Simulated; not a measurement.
# Yb2Br6, PBE: a self-consistent calculation at fixed positions

Program: an electronic-structure code (development build), plane waves with its own PAW datasets. The cell is disordered. It was generated, and needn't be a real material.

## Input

Lengths are in Å, energies in eV and positions fractional. Keys for the starting density, mixing and convergence are left out.

```yaml
crystal:
  lattice:
    - [6.289804, -1.734366, 1.169336]
    - [-0.497441, 5.602829, 0.200678]
    - [-0.567746, -0.495227, 6.731506]
  atoms:
    - { symbol: Yb, position: [0.798765, 0.819384, 0.587164] }
    - { symbol: Yb, position: [0.067722, 0.414288, 0.293744] }
    - { symbol: Br, position: [0.319913, 0.008524, 0.186662] }
    - { symbol: Br, position: [0.624511, 0.373168, 0.928155] }
    - { symbol: Br, position: [0.726986, 0.953495, 0.062481] }
    - { symbol: Br, position: [0.174379, 0.191008, 0.85063] }
    - { symbol: Br, position: [0.313768, 0.730321, 0.825392] }
    - { symbol: Br, position: [0.523671, 0.202139, 0.534697] }
kpoints:
  mp_grid: { grid: [3, 4, 3], shift: [0.5, 0.5, 0.5] }
magnetization:
  spin_polarized: false
scf:
  occupations: { method: fermi_dirac, width: 0.0371 }
  lower_state_search: "off"
hamiltonian:
  pseudopotentials: { kind: paw }
  xc: pbe
basis:
  ecutwfc: 420
```

## Result

- Free energy: -44291.4658 eV per cell, -5536.4332 eV per atom (its zero depends on the PAW datasets)
- Energy extrapolated to zero smearing: -44291.4507 eV per cell
- Valence electrons: 90
- k-points at the start of the run: 18
- Spin: not polarised

Electrons near each atom are the smooth valence density's integral over a sphere (radii in Å: Yb 1.40, Br 1.40). The spheres may overlap, only waves up to 11 Å⁻¹ are summed, and the values aren't ionic charges.

| Atom | Electrons |
|---|---|
| Yb 1 | 21.87 |
| Yb 2 | 21.87 |
| Br 3 | 6.05 |
| Br 4 | 6.06 |
| Br 5 | 6.06 |
| Br 6 | 6.05 |
| Br 7 | 6.02 |
| Br 8 | 6.02 |

Long-wave Fourier components of the smooth valence density, as the integral over the cell of the density times exp(-iG·r), in electrons:

| h k l | d, Å | Re | Im |
|---|---|---|---|
| 0 0 1 | 6.728 | -10.7 | -3.32 |
| 1 0 0 | 6.199 | 13.3 | 6.68 |
| 0 1 0 | 5.297 | 0.54 | 0.82 |
| 1 -1 0 | 4.930 | 5.80 | 12.9 |
| 1 0 1 | 4.835 | -23.6 | -28.1 |
| 1 0 -1 | 4.325 | 4.77 | 1.21 |
| 0 1 1 | 4.181 | -16.8 | 3.73 |
| 0 1 -1 | 4.143 | 16.1 | -23.9 |
| 1 -1 1 | 4.137 | 1.67 | 18.6 |
| 1 -1 -1 | 3.834 | -22.1 | -23.3 |
| 1 1 0 | 3.488 | -29.6 | 9.89 |
| 0 0 2 | 3.364 | -4.87 | -3.92 |
| 1 1 1 | 3.188 | 9.65 | 1.35 |
| 2 -1 0 | 3.183 | 2.90 | 39.9 |

This state isn't known to be the ground state.
